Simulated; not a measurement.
# S8Sn16, r2SCAN: a self-consistent calculation at fixed positions

Program: an electronic-structure code (development build), plane waves with its own PAW datasets. The cell is disordered. It was generated, and needn't be a real material.

## Input

Lengths are in Å, energies in eV and positions fractional. Keys for the starting density, mixing and convergence are left out.

```yaml
crystal:
  lattice:
    - [8.401753, -1.332409, -0.698136]
    - [-1.804099, 8.231001, -1.091506]
    - [-0.163098, -1.052206, 9.001403]
  atoms:
    - { symbol: S, position: [0.882335, 0.753301, 0.006814] }
    - { symbol: S, position: [0.546897, 0.343425, 0.937876] }
    - { symbol: S, position: [0.232567, 0.985663, 0.718473] }
    - { symbol: S, position: [0.664297, 0.034518, 0.338416] }
    - { symbol: S, position: [0.50435, 0.555598, 0.771181] }
    - { symbol: S, position: [0.245486, 0.676603, 0.684903] }
    - { symbol: S, position: [0.889747, 0.155684, 0.590157] }
    - { symbol: S, position: [0.612461, 0.142192, 0.702429] }
    - { symbol: Sn, position: [0.347478, 0.073577, 0.454708] }
    - { symbol: Sn, position: [0.452058, 0.760253, 0.453298] }
    - { symbol: Sn, position: [0.852187, 0.495632, 0.165094] }
    - { symbol: Sn, position: [0.854638, 0.912245, 0.766188] }
    - { symbol: Sn, position: [0.198378, 0.310012, 0.811572] }
    - { symbol: Sn, position: [0.567841, 0.723975, 0.092898] }
    - { symbol: Sn, position: [0.914557, 0.447156, 0.834726] }
    - { symbol: Sn, position: [0.671677, 0.411833, 0.553939] }
    - { symbol: Sn, position: [0.168444, 0.048431, 0.022005] }
    - { symbol: Sn, position: [0.196276, 0.354968, 0.468903] }
    - { symbol: Sn, position: [0.852613, 0.123111, 0.100718] }
    - { symbol: Sn, position: [0.204102, 0.76373, 0.16034] }
    - { symbol: Sn, position: [0.520463, 0.243523, 0.21621] }
    - { symbol: Sn, position: [0.974269, 0.705481, 0.501993] }
    - { symbol: Sn, position: [0.280885, 0.439465, 0.167712] }
    - { symbol: Sn, position: [0.486063, 0.962136, 0.920719] }
kpoints:
  mp_grid: { grid: [3, 3, 2], shift: [0.5, 0.0, 0.5] }
magnetization:
  spin_polarized: false
scf:
  occupations: { method: cold, width: 0.2943 }
  lower_state_search: "off"
hamiltonian:
  pseudopotentials: { kind: paw }
  xc: r2scan
basis:
  ecutwfc: 500
```

## Result

- Free energy: -103858.0855 eV per cell, -4327.4202 eV per atom (its zero depends on the PAW datasets)
- Energy extrapolated to zero smearing: -103858.0964 eV per cell
- Valence electrons: 272
- k-points at the start of the run: 9
- Spin: not polarised

Electrons near each atom are the smooth valence density's integral over a sphere (radii in Å: S 1.32, Sn 1.40). The spheres may overlap, only waves up to 11 Å⁻¹ are summed, and the values aren't ionic charges.

| Atom | Electrons |
|---|---|
| S 1 | 5.30 |
| S 2 | 5.22 |
| S 3 | 5.29 |
| S 4 | 5.23 |
| S 5 | 5.18 |
| S 6 | 5.20 |
| S 7 | 5.19 |
| S 8 | 5.22 |
| Sn 9 | 12.17 |
| Sn 10 | 12.08 |
| Sn 11 | 12.19 |
| Sn 12 | 12.09 |
| Sn 13 | 12.13 |
| Sn 14 | 12.12 |
| Sn 15 | 12.12 |
| Sn 16 | 12.14 |
| Sn 17 | 12.23 |
| Sn 18 | 12.07 |
| Sn 19 | 12.14 |
| Sn 20 | 12.18 |
| Sn 21 | 12.24 |
| Sn 22 | 12.10 |
| Sn 23 | 12.24 |
| Sn 24 | 12.14 |

Long-wave Fourier components of the smooth valence density, as its integral over the cell times exp(-iG·r), in electrons:

| h k l | d, Å | Re | Im |
|---|---|---|---|
| 0 0 1 | 8.665 | 17.0 | -4.70 |
| 1 0 0 | 7.867 | -8.59 | -11.9 |
| 0 1 0 | 7.634 | -0.60 | -10.7 |
| 1 -1 0 | 6.961 | -9.08 | -7.25 |
| 0 1 -1 | 6.755 | 5.67 | -7.26 |
| 1 0 -1 | 6.427 | 15.1 | -9.30 |
| 1 -1 1 | 5.711 | 3.27 | 20.2 |
| 1 0 1 | 5.365 | -2.65 | 23.0 |
| 1 -1 -1 | 5.181 | 8.88 | -1.55 |
| 0 1 1 | 5.061 | 12.9 | 6.60 |
| 1 1 -1 | 4.689 | -3.62 | -1.83 |
| 1 1 0 | 4.663 | -13.9 | -3.57 |
| 0 0 2 | 4.332 | 14.5 | -21.7 |
| 0 1 -2 | 4.331 | 6.79 | -0.60 |

This state isn't known to be the ground state.
